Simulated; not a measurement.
# GeP, r2SCAN: a self-consistent calculation at fixed positions

Program: an electronic-structure code (development build), plane waves with its own PAW datasets. The cell is a known structure type with other elements put in, at an estimated volume. It was generated, and needn't be a real material.

## Input

Lengths are in Å, energies in eV and positions fractional. Keys for the starting density, mixing and convergence are left out.

```yaml
crystal:
  lattice:
    - [0.0, 2.782127, 2.782127]
    - [2.782127, 0.0, 2.782127]
    - [2.782127, 2.782127, 0.0]
  atoms:
    - { symbol: Ge, position: [0.0, 0.0, 0.0] }
    - { symbol: P, position: [0.25, 0.25, 0.25] }
kpoints:
  mp_grid: { grid: [6, 6, 6], shift: [0.0, 0.0, 0.0] }
magnetization:
  spin_polarized: false
scf:
  occupations: { method: fermi_dirac }
  lower_state_search: "off"
hamiltonian:
  pseudopotentials: { kind: paw }
  xc: r2scan
basis:
  ecutwfc: 500
```

## Result

- Free energy: -5061.4732 eV per cell, -2530.7366 eV per atom (its zero depends on the PAW datasets)
- Energy extrapolated to zero smearing: -5061.4408 eV per cell
- Valence electrons: 19
- k-points at the start of the run: 16
- Spin: not polarised

Electrons near each atom are the smooth valence density's integral over a sphere (radii in Å: Ge 1.40, P 1.39). The spheres may overlap, only waves up to 11 Å⁻¹ are summed, and the values aren't ionic charges.

| Atom | Electrons |
|---|---|
| Ge 1 | 12.99 |
| P 2 | 4.56 |

Long-wave Fourier components of the smooth valence density, as the integral over the cell of the density times exp(-iG·r), in electrons:

| h k l | d, Å | Re | Im |
|---|---|---|---|
| 0 0 1 | 3.212 | 9.99 | -2.03 |
| 0 1 0 | 3.212 | 9.99 | -2.03 |
| 1 0 0 | 3.212 | 9.99 | -2.03 |
| 1 1 1 | 3.212 | 9.99 | 2.03 |
| 0 1 1 | 2.782 | 7.78 | 0.00 |
| 1 0 1 | 2.782 | 7.78 | 0.00 |
| 1 1 0 | 2.782 | 7.78 | 0.00 |
| 0 1 -1 | 1.967 | 7.46 | 0.00 |
| 1 0 -1 | 1.967 | 7.46 | 0.00 |
| 1 1 2 | 1.967 | 7.46 | 0.00 |
| 1 2 1 | 1.967 | 7.46 | 0.00 |
| 1 -1 0 | 1.967 | 7.46 | 0.00 |
| 2 1 1 | 1.967 | 7.46 | 0.00 |
| 0 1 2 | 1.678 | 6.22 | -0.12 |

This state isn't known to be the ground state.
